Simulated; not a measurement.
# RhKO2, a composed functional: a self-consistent calculation at fixed positions

Program: an electronic-structure code (development build), plane waves with its own PAW datasets. The cell is a known structure type with other elements put in, at an estimated volume. It was generated, and needn't be a real material.

## Input

Lengths are in Å, energies in eV and positions fractional. Keys for the starting density, mixing and convergence are left out.

```yaml
crystal:
  lattice:
    - [3.536298, 0.0, 0.0]
    - [-1.768149, 3.062528, 0.0]
    - [-1.768149, 1.020843, 5.581578]
  atoms:
    - { symbol: Rh, position: [0.0, 0.0, 0.0] }
    - { symbol: K, position: [0.5, 0.5, 0.5] }
    - { symbol: O, position: [0.25, 0.75, 0.75] }
    - { symbol: O, position: [0.75, 0.25, 0.25] }
kpoints:
  mp_grid: { grid: [6, 6, 3], shift: [0.5, 0.5, 0.0] }
magnetization:
  spin_polarized: false
scf:
  occupations: { method: fermi_dirac }
  lower_state_search: "off"
hamiltonian:
  pseudopotentials: { kind: paw }
  xc:
    exchange: { pbe: { weight: 1.0, kappa: 1.094, mu: 0.1476 } }
    correlation: lyp
basis:
  ecutwfc: 420
```

## Result

- Free energy: -8992.0748 eV per cell, -2248.0187 eV per atom (its zero depends on the PAW datasets)
- Energy extrapolated to zero smearing: -8992.0637 eV per cell
- Valence electrons: 38
- k-points at the start of the run: 33
- Spin: not polarised

Electrons near each atom are the smooth valence density's integral over a sphere (radii in Å: Rh 1.40, K 1.40, O 0.95). The spheres may overlap, only waves up to 11 Å⁻¹ are summed, and the values aren't ionic charges.

| Atom | Electrons |
|---|---|
| Rh 1 | 15.54 |
| K 2 | 8.05 |
| O 3 | 5.41 |
| O 4 | 5.41 |

Long-wave Fourier components of the smooth valence density, as the integral over the cell of the density times exp(-iG·r), in electrons:

| h k l | d, Å | Re | Im |
|---|---|---|---|
| 0 0 1 | 5.582 | 7.18 | 0.00 |
| 0 1 0 | 3.013 | 5.51 | 0.00 |
| 1 0 0 | 3.013 | 5.51 | 0.00 |
| 1 -1 -1 | 3.013 | 5.51 | 0.00 |
| 0 1 1 | 2.876 | 6.52 | 0.00 |
| 1 0 -1 | 2.876 | 6.52 | 0.00 |
| 1 -1 0 | 2.876 | 6.52 | 0.00 |
| 0 0 2 | 2.791 | 6.28 | 0.00 |
| 0 1 -1 | 2.472 | 20.5 | 0.00 |
| 1 0 1 | 2.472 | 20.5 | 0.00 |
| 1 -1 -2 | 2.472 | 20.5 | 0.00 |
| 0 1 2 | 2.260 | 4.37 | 0.00 |
| 1 0 -2 | 2.260 | 4.37 | 0.00 |
| 1 -1 1 | 2.260 | 4.37 | 0.00 |

This state isn't known to be the ground state.
